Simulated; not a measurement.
# Mn2O2Br2, LDA +U with spin-orbit coupling: a self-consistent calculation at fixed positions

Program: an electronic-structure code (development build), plane waves with its own PAW datasets. The cell is a known structure type with other elements put in, then strained and with its atoms displaced. It was generated, and needn't be a real material.

## Input

Lengths are in Å, energies in eV and positions fractional. Keys for the starting density, mixing and convergence are left out.

```yaml
crystal:
  lattice:
    - [3.792603, 0.008865, -0.032078]
    - [0.008865, 3.90718, 0.05407]
    - [-0.060383, 0.101781, 7.169489]
  atoms:
    - { symbol: Mn, position: [0.963674, 0.510922, 0.17561], spin: 4.5, spin_axis: [-0.75155, 0.59028, -0.29452] }
    - { symbol: Mn, position: [0.47121, 0.003721, 0.83859], spin: 4.5, spin_axis: [-0.75155, 0.59028, -0.29452] }
    - { symbol: O, position: [0.977701, 0.967164, 0.979673] }
    - { symbol: O, position: [0.474201, 0.475055, 0.014651] }
    - { symbol: Br, position: [0.986636, 0.529324, 0.626102] }
    - { symbol: Br, position: [0.501736, 0.036299, 0.36178] }
kpoints:
  mp_grid: { grid: [5, 5, 3], shift: [0.5, 0.0, 0.5] }
magnetization:
  noncollinear: true
  spin_orbit: true
scf:
  occupations: { method: fermi_dirac }
hamiltonian:
  pseudopotentials: { kind: paw_fr }
  xc: lda
  hubbard:
    projectors: all-electron-ortho-atomic
    sites: [{ species: Mn, l: d, u: 5.83, j: 0.86 }]
basis:
  ecutwfc: 420
```

## Result

- Free energy: -14176.3656 eV per cell, -2362.7276 eV per atom (its zero depends on the PAW datasets)
- Energy extrapolated to zero smearing: -14176.2981 eV per cell
- Valence electrons: 56
- k-points at the start of the run: 75
- Spin: spinor wavefunctions
- Total spin moment of the cell: about (0.4, 0.2, -8.0) μB

Electrons near each atom are the smooth valence density's integral over a sphere (radii in Å: Mn 1.40, O 0.95, Br 1.40). The spheres may overlap, only waves up to 11 Å⁻¹ are summed, and the values aren't ionic charges. The spin moments are the program's own, under a smooth weight round each atom that overlaps its neighbours', so an atom can show some of a neighbour's spin and they needn't add up to the total.

| Atom | Electrons | Spin moment (x, y, z), μB |
|---|---|---|
| Mn 1 | 13.72 | 0.17, 0.08, -4.22 |
| Mn 2 | 13.77 | 0.20, 0.10, -4.18 |
| O 3 | 5.46 | -0.01, -0.01, 0.22 |
| O 4 | 5.44 | -0.01, -0.01, 0.27 |
| Br 5 | 5.98 | -0.01, -0.01, 0.15 |
| Br 6 | 5.99 | -0.01, 0.00, 0.15 |

Eigenvalues of the Hubbard occupation matrices (spin and orbital together):

- Mn 1 3d: 0.02 0.03 0.04 0.06 0.07 0.95 0.98 0.99 1.00 1.00
- Mn 2 3d: 0.02 0.03 0.05 0.06 0.08 0.93 0.98 0.99 1.00 1.00

Long-wave Fourier components of the smooth valence density, as its integral over the cell times exp(-iG·r), in electrons:

| h k l | d, Å | Re | Im |
|---|---|---|---|
| 0 0 1 | 7.167 | 16.8 | -0.69 |
| 0 1 0 | 3.906 | -0.07 | 0.59 |
| 1 0 0 | 3.792 | -0.08 | 0.81 |
| 0 0 2 | 3.583 | -2.67 | 1.32 |
| 0 1 1 | 3.471 | 0.63 | 15.5 |
| 0 1 -1 | 3.390 | 1.40 | -14.4 |
| 1 0 -1 | 3.376 | -4.60 | 12.1 |
| 1 0 1 | 3.329 | 2.46 | -12.6 |
| 1 1 0 | 2.728 | -15.8 | 0.42 |
| 1 -1 0 | 2.714 | -14.8 | -6.12 |
| 0 1 2 | 2.678 | 2.34 | 22.3 |
| 1 0 -2 | 2.627 | -4.20 | 17.6 |
| 0 1 -2 | 2.604 | -0.24 | -21.8 |
| 1 0 2 | 2.583 | 2.01 | -18.5 |

This state isn't known to be the ground state.
